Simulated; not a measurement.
# Hf2Zn4, PBE: a self-consistent calculation at fixed positions

Program: an electronic-structure code (development build), plane waves with its own PAW datasets. The cell is strained, with displaced atoms. It was generated, and needn't be a real material.

## Input

Lengths are in Å, energies in eV and positions fractional. Keys for the starting density, mixing and convergence are left out.

```yaml
crystal:
  lattice:
    - [-0.018299, 3.651087, 3.682456]
    - [3.686213, -0.036507, 3.700665]
    - [3.650127, 3.633209, -0.000421]
  atoms:
    - { symbol: Hf, position: [0.990312, 0.997593, 0.00569] }
    - { symbol: Hf, position: [0.271498, 0.237238, 0.24148] }
    - { symbol: Zn, position: [0.585356, 0.63115, 0.628341] }
    - { symbol: Zn, position: [0.140799, 0.642691, 0.617658] }
    - { symbol: Zn, position: [0.611268, 0.618513, 0.070375] }
    - { symbol: Zn, position: [0.607033, 0.170602, 0.596415] }
kpoints:
  mp_grid: { grid: [4, 4, 4], shift: [0.0, 0.5, 0.0] }
magnetization:
  spin_polarized: false
scf:
  occupations: { method: fermi_dirac }
  lower_state_search: "off"
hamiltonian:
  pseudopotentials: { kind: paw }
  xc: pbe
basis:
  ecutwfc: 420
```

## Result

- Free energy: -44719.4773 eV per cell, -7453.2462 eV per atom (its zero depends on the PAW datasets)
- Energy extrapolated to zero smearing: -44719.3750 eV per cell
- Valence electrons: 100
- k-points at the start of the run: 32
- Spin: not polarised

Electrons near each atom are the smooth valence density's integral over a sphere (radii in Å: Hf 1.40, Zn 1.40). The spheres may overlap, only waves up to 11 Å⁻¹ are summed, and the values aren't ionic charges.

| Atom | Electrons |
|---|---|
| Hf 1 | 23.90 |
| Hf 2 | 23.92 |
| Zn 3 | 11.62 |
| Zn 4 | 11.55 |
| Zn 5 | 11.57 |
| Zn 6 | 11.54 |

Long-wave Fourier components of the smooth valence density, as its integral over the cell times exp(-iG·r), in electrons:

| h k l | d, Å | Re | Im |
|---|---|---|---|
| 0 1 0 | 4.280 | 7.12 | -7.50 |
| 1 0 0 | 4.252 | 0.42 | -9.47 |
| 0 0 1 | 4.224 | 8.58 | -6.35 |
| 1 1 1 | 4.224 | 8.34 | 7.66 |
| 1 1 0 | 3.692 | 6.73 | 2.53 |
| 0 1 1 | 3.677 | -3.54 | -3.72 |
| 1 0 1 | 3.660 | 1.47 | 1.86 |
| 1 -1 0 | 2.613 | 31.2 | -3.22 |
| 1 2 1 | 2.611 | 30.3 | 4.77 |
| 0 1 -1 | 2.606 | 32.3 | 5.68 |
| 1 0 -1 | 2.599 | 30.8 | 3.21 |
| 2 1 1 | 2.593 | 30.6 | 3.18 |
| 1 1 2 | 2.575 | 33.2 | -5.53 |
| 1 2 0 | 2.233 | 21.6 | 25.3 |

This state isn't known to be the ground state.
